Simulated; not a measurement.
# Al3Y3Ge2Ni, a composed functional: a self-consistent calculation at fixed positions

Program: an electronic-structure code (development build), plane waves with its own PAW datasets. The cell is strained, with displaced atoms. It was generated, and needn't be a real material.

## Input

Lengths are in Å, energies in eV and positions fractional. Keys for the starting density, mixing and convergence are left out.

```yaml
crystal:
  lattice:
    - [3.497914, 6.030822, 0.126884]
    - [-3.377802, 5.961475, -0.114875]
    - [0.144626, 0.004148, 4.076775]
  atoms:
    - { symbol: Al, position: [0.210757, 0.776838, 0.526249] }
    - { symbol: Al, position: [0.758526, 0.03883, 0.544853] }
    - { symbol: Al, position: [0.032623, 0.223164, 0.441625] }
    - { symbol: "Y", position: [0.596069, 0.411196, 0.973564] }
    - { symbol: "Y", position: [0.409671, 0.011215, 0.989672] }
    - { symbol: "Y", position: [0.006719, 0.593283, 0.952865] }
    - { symbol: Ge, position: [0.350278, 0.347251, 0.510194] }
    - { symbol: Ge, position: [0.651487, 0.677739, 0.509347] }
    - { symbol: Ni, position: [0.001689, 0.993175, 0.022289] }
kpoints:
  mp_grid: { grid: [3, 3, 5], shift: [0.0, 0.0, 0.0] }
magnetization:
  spin_polarized: false
scf:
  occupations: { method: gaussian, width: 0.0174 }
  lower_state_search: "off"
hamiltonian:
  pseudopotentials: { kind: paw }
  xc:
    exchange: { pbe: { weight: 1.0, kappa: 0.663, mu: 0.1288 } }
    correlation: { pbe: { weight: 1.0, beta: 0.0649 } }
basis:
  ecutwfc: 420
```

## Result

- Free energy: -27249.2582 eV per cell, -3027.6954 eV per atom (its zero depends on the PAW datasets)
- Energy extrapolated to zero smearing: -27249.2578 eV per cell
- Valence electrons: 88
- k-points at the start of the run: 23
- Spin: not polarised

Electrons near each atom are the smooth valence density's integral over a sphere (radii in Å: Al 1.40, Y 1.40, Ge 1.40, Ni 1.38). The spheres may overlap, only waves up to 11 Å⁻¹ are summed, and the values aren't ionic charges.

| Atom | Electrons |
|---|---|
| Al 1 | 2.28 |
| Al 2 | 2.26 |
| Al 3 | 2.18 |
| Y 4 | 9.04 |
| Y 5 | 9.03 |
| Y 6 | 9.04 |
| Ge 7 | 13.29 |
| Ge 8 | 13.11 |
| Ni 9 | 17.85 |

Long-wave Fourier components of the smooth valence density, as its integral over the cell times exp(-iG·r), in electrons:

| h k l | d, Å | Re | Im |
|---|---|---|---|
| 1 0 0 | 6.008 | -1.33 | -0.55 |
| 1 1 0 | 5.995 | 3.10 | 2.03 |
| 0 1 0 | 5.905 | 0.59 | 0.81 |
| 0 0 1 | 4.069 | 10.0 | 3.08 |
| 2 1 0 | 3.484 | 27.6 | 10.1 |
| 1 0 1 | 3.471 | 20.9 | -2.61 |
| 0 1 -1 | 3.449 | 20.7 | 4.00 |
| 1 -1 0 | 3.431 | 27.0 | -10.4 |
| 1 2 0 | 3.424 | 25.9 | -12.1 |
| 1 1 1 | 3.368 | 16.2 | -3.11 |
| 1 1 -1 | 3.365 | 18.9 | 3.03 |
| 1 0 -1 | 3.276 | 21.4 | 2.18 |
| 0 1 1 | 3.260 | 19.1 | -4.75 |
| 2 0 0 | 3.004 | 16.3 | -1.28 |

This state isn't known to be the ground state.
